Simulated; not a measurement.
# F6CoSn, r2SCAN +U: a self-consistent calculation at fixed positions

Program: an electronic-structure code (development build), plane waves with its own PAW datasets. The cell is strained, with displaced atoms. It was generated, and needn't be a real material.

## Input

Lengths are in Å, energies in eV and positions fractional. Keys for the starting density, mixing and convergence are left out.

```yaml
crystal:
  lattice:
    - [5.309545, -0.013493, 0.065407]
    - [-2.666458, 4.625075, -0.029653]
    - [0.066084, -3.075743, 4.685918]
  atoms:
    - { symbol: F, position: [0.397953, 0.210406, 0.25524] }
    - { symbol: F, position: [0.039927, 0.456212, 0.270534] }
    - { symbol: F, position: [0.791595, 0.844606, 0.259898] }
    - { symbol: F, position: [0.586616, 0.765848, 0.765712] }
    - { symbol: F, position: [0.978462, 0.555147, 0.741645] }
    - { symbol: F, position: [0.178907, 0.144396, 0.729991] }
    - { symbol: Co, position: [0.497387, 0.977341, 0.48009] }
    - { symbol: Sn, position: [0.018265, 0.034611, 0.035365] }
kpoints:
  mp_grid: { grid: [4, 5, 4], shift: [0.0, 0.5, 0.0] }
magnetization:
  spin_polarized: true
scf:
  occupations: { method: cold, width: 0.0826 }
hamiltonian:
  pseudopotentials: { kind: paw }
  xc: r2scan
  hubbard: { projectors: atomic, sites: [{ species: Co, l: d, u_eff: 3.29 }] }
basis:
  ecutwfc: 500
```

## Result

- Free energy: -16028.6934 eV per cell, -2003.5867 eV per atom (its zero depends on the PAW datasets)
- Energy extrapolated to zero smearing: -16028.6934 eV per cell
- Valence electrons: 73
- k-points at the start of the run: 42
- Spin: collinear
- Total spin moment of the cell: about 3.0 μB

Electrons near each atom are the smooth valence density's integral over a sphere (radii in Å: F 0.96, Co 1.39, Sn 1.40). The spheres may overlap, only waves up to 11 Å⁻¹ are summed, and the values aren't ionic charges. The spin moments are the program's own, from other spheres that don't overlap.

| Atom | Electrons | Spin moment, μB |
|---|---|---|
| F 1 | 6.76 | 0.01 |
| F 2 | 6.75 | 0.01 |
| F 3 | 6.74 | 0.01 |
| F 4 | 6.68 | 0.01 |
| F 5 | 6.67 | 0.01 |
| F 6 | 6.68 | 0.01 |
| Co 7 | 15.35 | 2.74 |
| Sn 8 | 12.66 | 0.00 |

Eigenvalues of the Hubbard occupation matrices (spin up; spin down):

- Co 7 3d: 1.00 1.00 1.00 1.00 1.00; 0.02 0.06 0.08 1.00 1.00

Long-wave Fourier components of the smooth valence density, as the integral over the cell of the density times exp(-iG·r), in electrons:

| h k l | d, Å | Re | Im |
|---|---|---|---|
| 0 0 1 | 4.687 | -5.99 | -3.94 |
| 1 0 0 | 4.394 | 2.30 | -2.18 |
| 0 1 -1 | 4.386 | 2.54 | 1.57 |
| 1 -1 0 | 4.356 | 2.33 | 3.61 |
| 1 -1 1 | 3.894 | 21.0 | -0.32 |
| 0 1 0 | 3.862 | 20.2 | 0.77 |
| 1 0 -1 | 3.806 | 18.5 | -0.51 |
| 1 0 1 | 2.822 | 19.3 | 0.75 |
| 0 1 -2 | 2.795 | 22.9 | 0.71 |
| 1 -1 -1 | 2.768 | 20.3 | -0.33 |
| 1 -2 1 | 2.669 | 6.40 | -1.61 |
| 1 1 -1 | 2.657 | 5.52 | -2.73 |
| 2 -1 0 | 2.654 | 3.05 | -0.79 |
| 1 -1 2 | 2.424 | -11.3 | -4.79 |

This state isn't known to be the ground state.
